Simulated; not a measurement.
# Mg6Ir2, PBE with spin-orbit coupling: a self-consistent calculation at fixed positions

Program: an electronic-structure code (development build), plane waves with its own PAW datasets. The cell is strained, with displaced atoms. It was generated, and needn't be a real material.

## Input

Lengths are in Å, energies in eV and positions fractional. Keys for the starting density, mixing and convergence are left out.

```yaml
crystal:
  lattice:
    - [4.565369, 0.00898, 0.029869]
    - [-2.274907, 3.968015, -0.022723]
    - [0.054032, -0.016269, 8.275425]
  atoms:
    - { symbol: Mg, position: [0.34299, 0.665901, 0.601952] }
    - { symbol: Mg, position: [0.692121, 0.35908, 0.117529] }
    - { symbol: Mg, position: [0.383146, 0.704082, 0.928968] }
    - { symbol: Mg, position: [0.647068, 0.341463, 0.442153] }
    - { symbol: Mg, position: [0.04933, 0.033063, 0.248884] }
    - { symbol: Mg, position: [0.981182, 0.92984, 0.743493] }
    - { symbol: Ir, position: [0.330721, 0.731209, 0.242969] }
    - { symbol: Ir, position: [0.674809, 0.380529, 0.733187] }
kpoints:
  mp_grid: { grid: [5, 5, 2], shift: [0.5, 0.0, 0.0] }
magnetization:
  noncollinear: true
  spin_orbit: true
scf:
  occupations: { method: fermi_dirac, width: 0.0161 }
hamiltonian:
  pseudopotentials: { kind: paw_fr }
  xc: pbe
basis:
  ecutwfc: 420
```

## Result

- Free energy: -35477.5774 eV per cell, -4434.6972 eV per atom (its zero depends on the PAW datasets)
- Energy extrapolated to zero smearing: -35477.5754 eV per cell
- Valence electrons: 94
- k-points at the start of the run: 26
- Spin: spinor wavefunctions, with every site's spin moment under 0.01 μB

Electrons near each atom are the smooth valence density's integral over a sphere (radii in Å: Mg 1.40, Ir 1.40). The spheres may overlap, only waves up to 11 Å⁻¹ are summed, and the values aren't ionic charges.

| Atom | Electrons |
|---|---|
| Mg 1 | 9.14 |
| Mg 2 | 9.11 |
| Mg 3 | 9.06 |
| Mg 4 | 9.22 |
| Mg 5 | 9.35 |
| Mg 6 | 9.52 |
| Ir 7 | 16.02 |
| Ir 8 | 16.10 |

Long-wave Fourier components of the smooth valence density, as its integral over the cell times exp(-iG·r), in electrons:

| h k l | d, Å | Re | Im |
|---|---|---|---|
| 0 0 1 | 8.275 | -2.19 | -0.08 |
| 0 0 2 | 4.137 | -27.3 | -8.85 |
| 0 1 0 | 3.973 | -11.3 | 7.40 |
| 1 0 0 | 3.965 | -14.2 | 0.53 |
| 1 -1 0 | 3.951 | -11.7 | -8.20 |
| 1 0 1 | 3.589 | -10.2 | -2.43 |
| 0 1 -1 | 3.587 | 0.88 | 10.5 |
| 1 -1 1 | 3.584 | 4.53 | 10.2 |
| 0 1 1 | 3.576 | 3.26 | -2.13 |
| 1 0 -1 | 3.563 | 11.3 | -0.75 |
| 1 -1 -1 | 3.547 | -6.37 | -1.87 |
| 1 -1 2 | 2.877 | -10.4 | 9.77 |
| 1 0 2 | 2.876 | -10.5 | 1.50 |
| 0 1 -2 | 2.871 | -9.43 | -8.30 |

This state isn't known to be the ground state.
